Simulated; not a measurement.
# Bi2Na6, a composed functional: a self-consistent calculation at fixed positions

Program: an electronic-structure code (development build), plane waves with its own PAW datasets. The cell is strained, with displaced atoms. It was generated, and needn't be a real material.

## Input

Lengths are in Å, energies in eV and positions fractional. Keys for the starting density, mixing and convergence are left out.

```yaml
crystal:
  lattice:
    - [5.436472, -0.097073, -0.064854]
    - [-2.802304, 4.857801, 0.006542]
    - [-0.114935, -0.052971, 10.066499]
  atoms:
    - { symbol: Bi, position: [0.335757, 0.626094, 0.243358] }
    - { symbol: Bi, position: [0.704339, 0.358721, 0.758142] }
    - { symbol: Na, position: [0.002884, 0.020449, 0.276722] }
    - { symbol: Na, position: [0.018178, 0.018752, 0.725828] }
    - { symbol: Na, position: [0.296874, 0.659648, 0.585686] }
    - { symbol: Na, position: [0.661433, 0.347498, 0.100885] }
    - { symbol: Na, position: [0.375979, 0.682272, 0.929763] }
    - { symbol: Na, position: [0.690325, 0.369429, 0.431474] }
kpoints:
  mp_grid: { grid: [4, 4, 2], shift: [0.0, 0.5, 0.0] }
magnetization:
  spin_polarized: false
scf:
  occupations: { method: fermi_dirac }
  lower_state_search: "off"
hamiltonian:
  pseudopotentials: { kind: paw }
  xc: { exchange: r2scan, correlation: pbe }
basis:
  ecutwfc: 500
```

## Result

- Free energy: -33753.9972 eV per cell, -4219.2497 eV per atom (its zero depends on the PAW datasets)
- Energy extrapolated to zero smearing: -33753.9966 eV per cell
- Valence electrons: 84
- k-points at the start of the run: 16
- Spin: not polarised

Electrons near each atom are the smooth valence density's integral over a sphere (radii in Å: Bi 1.40, Na 1.40). The spheres may overlap, only waves up to 11 Å⁻¹ are summed, and the values aren't ionic charges.

| Atom | Electrons |
|---|---|
| Bi 1 | 12.92 |
| Bi 2 | 12.90 |
| Na 3 | 8.27 |
| Na 4 | 8.25 |
| Na 5 | 8.19 |
| Na 6 | 8.19 |
| Na 7 | 8.18 |
| Na 8 | 8.20 |

Long-wave Fourier components of the smooth valence density, as its integral over the cell times exp(-iG·r), in electrons:

| h k l | d, Å | Re | Im |
|---|---|---|---|
| 0 0 1 | 10.064 | -1.91 | -0.57 |
| 0 0 2 | 5.032 | -22.6 | -1.92 |
| 0 1 0 | 4.807 | -17.3 | -1.07 |
| 1 -1 0 | 4.803 | -8.19 | 1.61 |
| 1 0 0 | 4.660 | -8.40 | 1.06 |
| 1 -1 -1 | 4.361 | -8.02 | 5.81 |
| 0 1 -1 | 4.357 | -5.32 | -1.15 |
| 0 1 1 | 4.319 | 2.92 | 3.09 |
| 1 -1 1 | 4.309 | 7.16 | -2.00 |
| 1 0 -1 | 4.270 | 0.08 | -2.11 |
| 1 0 1 | 4.187 | -12.5 | 2.99 |
| 1 -1 -2 | 3.501 | -11.9 | -3.77 |
| 0 1 -2 | 3.495 | -9.02 | 2.54 |
| 1 0 -2 | 3.464 | -9.89 | -0.16 |

This state isn't known to be the ground state.
